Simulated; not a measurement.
# SrF2, HSE06: a self-consistent calculation at fixed positions

Program: an electronic-structure code (development build), plane waves with its own PAW datasets. The cell matches entry 9016413 of the Crystallography Open Database, at 1.080 times its volume per atom.

## Input

Lengths are in Å, energies in eV and positions fractional. Keys for the starting density, mixing and convergence are left out.

```yaml
crystal:
  lattice:
    - [0.0, 2.931069, 2.931069]
    - [2.931069, 0.0, 2.931069]
    - [2.931069, 2.931069, 0.0]
  atoms:
    - { symbol: Sr, position: [0.0, 0.0, 0.0] }
    - { symbol: F, position: [0.25, 0.25, 0.25] }
    - { symbol: F, position: [0.75, 0.75, 0.75] }
kpoints:
  mp_grid: { grid: [3, 3, 3], shift: [0, 0, 0] }
magnetization:
  spin_polarized: false
scf:
  occupations: { method: fermi_dirac }
hamiltonian:
  pseudopotentials: { kind: paw }
  xc: hse06
basis:
  ecutwfc: 420
```

## Result

The hybrid ran on the mesh above. Its free energy and density were then corrected to a 5×5×5 mesh, by adding the change that a PBE run showed between the two meshes.

- Free energy: -5169.5143 eV per cell, -1723.1714 eV per atom (its zero depends on the PAW datasets)
- Valence electrons: 24
- k-points at the start of the run: 4
- Spin: not polarised

Electrons near each atom are the smooth valence density's integral over a sphere (radii in Å: Sr 1.40, F 0.96). The spheres may overlap, only waves up to 11 Å⁻¹ are summed, and the values aren't ionic charges.

| Atom | Electrons |
|---|---|
| Sr 1 | 8.01 |
| F 2 | 6.76 |
| F 3 | 6.76 |

Long-wave Fourier components of the smooth valence density, as its integral over the cell times exp(-iG·r), in electrons:

| h k l | d, Å | Re | Im |
|---|---|---|---|
| 0 0 1 | 3.385 | 5.34 | 0.00 |
| 0 1 0 | 3.385 | 5.34 | 0.00 |
| 1 0 0 | 3.385 | 5.34 | 0.00 |
| 1 1 1 | 3.385 | 5.34 | 0.00 |
| 0 1 1 | 2.931 | -6.52 | 0.00 |
| 1 0 1 | 2.931 | -6.52 | 0.00 |
| 1 1 0 | 2.931 | -6.52 | 0.00 |
| 0 1 -1 | 2.073 | 10.9 | 0.00 |
| 1 0 -1 | 2.073 | 10.9 | 0.00 |
| 1 1 2 | 2.073 | 10.9 | 0.00 |
| 1 2 1 | 2.073 | 10.9 | 0.00 |
| 1 -1 0 | 2.073 | 10.9 | 0.00 |
| 2 1 1 | 2.073 | 10.9 | 0.00 |
| 0 1 2 | 1.768 | 1.61 | 0.00 |

This state isn't known to be the ground state.
